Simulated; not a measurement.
# SnRbI6, PBE: a self-consistent calculation at fixed positions

Program: an electronic-structure code (development build), plane waves with its own PAW datasets. The cell is a crystal's, with a point defect. It was generated, and needn't be a real material.

## Input

Lengths are in Å, energies in eV and positions fractional. Keys for the starting density, mixing and convergence are left out.

```yaml
crystal:
  lattice:
    - [0.218065, 5.731576, 5.658199]
    - [5.92014, 0.171481, 5.704783]
    - [6.106692, 5.964711, -0.01507]
  atoms:
    - { symbol: Sn, position: [0.999843, 0.004031, 0.002491] }
    - { symbol: Rb, position: [0.251902, 0.245866, 0.247617] }
    - { symbol: I, position: [0.754099, 0.248616, 0.240202] }
    - { symbol: I, position: [0.249732, 0.753757, 0.247627] }
    - { symbol: I, position: [0.242924, 0.756796, 0.755032] }
    - { symbol: I, position: [0.753909, 0.243253, 0.763091] }
    - { symbol: I, position: [0.241887, 0.241925, 0.752596] }
    - { symbol: I, position: [0.763193, 0.753884, 0.240254] }
kpoints:
  mp_grid: { grid: [3, 3, 3], shift: [0.5, 0.0, 0.0] }
magnetization:
  spin_polarized: false
scf:
  occupations: { method: fermi_dirac }
  lower_state_search: "off"
hamiltonian:
  pseudopotentials: { kind: paw }
  xc: pbe
basis:
  ecutwfc: 420
```

## Result

- Free energy: -54372.9205 eV per cell, -6796.6151 eV per atom (its zero depends on the PAW datasets)
- Energy extrapolated to zero smearing: -54372.8150 eV per cell
- Valence electrons: 125
- k-points at the start of the run: 14
- Spin: not polarised

Electrons near each atom are the smooth valence density's integral over a sphere (radii in Å: Sn 1.40, Rb 1.40, I 1.40). The spheres may overlap, only waves up to 11 Å⁻¹ are summed, and the values aren't ionic charges.

| Atom | Electrons |
|---|---|
| Sn 1 | 12.19 |
| Rb 2 | 7.43 |
| I 3 | 15.07 |
| I 4 | 15.06 |
| I 5 | 15.05 |
| I 6 | 15.07 |
| I 7 | 15.08 |
| I 8 | 15.08 |

Long-wave Fourier components of the smooth valence density, as its integral over the cell times exp(-iG·r), in electrons:

| h k l | d, Å | Re | Im |
|---|---|---|---|
| 0 0 1 | 6.840 | 16.4 | -7.47 |
| 1 1 1 | 6.814 | 16.0 | 6.80 |
| 0 1 0 | 6.559 | 15.2 | -7.44 |
| 1 0 0 | 6.487 | 15.4 | -7.15 |
| 0 1 1 | 5.894 | 33.8 | -0.38 |
| 1 0 1 | 5.752 | 33.6 | 2.01 |
| 1 1 0 | 5.689 | 33.6 | -0.57 |
| 1 1 2 | 4.267 | -9.64 | 1.97 |
| 1 2 1 | 4.105 | -9.49 | -1.59 |
| 1 0 -1 | 4.081 | -9.39 | 1.67 |
| 0 1 -1 | 4.067 | -9.44 | -1.68 |
| 2 1 1 | 4.022 | -9.27 | 1.20 |
| 1 -1 0 | 3.981 | -9.48 | -0.80 |
| 1 2 2 | 3.606 | 9.58 | -5.78 |

This state isn't known to be the ground state.
